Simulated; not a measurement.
# TlTmPd3YbB, PBE: a self-consistent calculation at fixed positions

Program: an electronic-structure code (development build), plane waves with its own PAW datasets. The cell is a stack of two films. It was generated, and needn't be a real material.

## Input

Lengths are in Å, energies in eV and positions fractional. Keys for the starting density, mixing and convergence are left out.

```yaml
crystal:
  lattice:
    - [3.955407, 0.0151, 0.056864]
    - [0.0151, 4.035697, -0.006508]
    - [0.121897, -0.013952, 8.607036]
  atoms:
    - { symbol: Tl, position: [0.572855, 0.130841, 0.091051] }
    - { symbol: Tm, position: [0.077321, 0.627617, 0.297633] }
    - { symbol: Pd, position: [0.759394, 0.084199, 0.581941] }
    - { symbol: Pd, position: [0.276376, 0.614224, 0.582908] }
    - { symbol: Pd, position: [0.268259, 0.103325, 0.850725] }
    - { symbol: Yb, position: [0.778242, 0.594063, 0.85787] }
    - { symbol: B, position: [0.272922, 0.115364, 0.588858] }
kpoints:
  mp_grid: { grid: [5, 5, 2], shift: [0.0, 0.5, 0.0] }
magnetization:
  spin_polarized: false
scf:
  occupations: { method: fermi_dirac, width: 0.0112 }
  lower_state_search: "off"
hamiltonian:
  pseudopotentials: { kind: paw }
  xc: pbe
basis:
  ecutwfc: 420
```

## Result

- Free energy: -59226.2587 eV per cell, -8460.8941 eV per atom (its zero depends on the PAW datasets)
- Energy extrapolated to zero smearing: -59226.2497 eV per cell
- Valence electrons: 117
- k-points at the start of the run: 26
- Spin: not polarised

Electrons near each atom are the smooth valence density's integral over a sphere (radii in Å: Tl 1.40, Tm 1.40, Pd 1.40, Yb 1.40, B 1.15). The spheres may overlap, only waves up to 11 Å⁻¹ are summed, and the values aren't ionic charges.

| Atom | Electrons |
|---|---|
| Tl 1 | 11.55 |
| Tm 2 | 20.83 |
| Pd 3 | 17.65 |
| Pd 4 | 17.72 |
| Pd 5 | 17.58 |
| Yb 6 | 22.19 |
| B 7 | 3.42 |

Long-wave Fourier components of the smooth valence density, as its integral over the cell times exp(-iG·r), in electrons:

| h k l | d, Å | Re | Im |
|---|---|---|---|
| 0 0 1 | 8.604 | -3.97 | 22.5 |
| 0 0 2 | 4.302 | -4.31 | 8.17 |
| 0 1 0 | 4.036 | -8.17 | 9.45 |
| 1 0 0 | 3.954 | 7.93 | -1.37 |
| 0 1 -1 | 3.659 | -4.10 | -14.6 |
| 0 1 1 | 3.649 | 9.55 | -1.34 |
| 1 0 1 | 3.632 | -16.4 | -0.03 |
| 1 0 -1 | 3.555 | 0.00 | 20.1 |
| 1 0 2 | 2.954 | -13.8 | 22.9 |
| 0 1 -2 | 2.948 | 24.4 | 5.90 |
| 0 1 2 | 2.938 | -0.07 | -27.3 |
| 1 0 -2 | 2.871 | -15.5 | -9.05 |
| 0 0 3 | 2.868 | -14.3 | 37.5 |
| 1 1 0 | 2.835 | -11.1 | 17.0 |

This state isn't known to be the ground state.
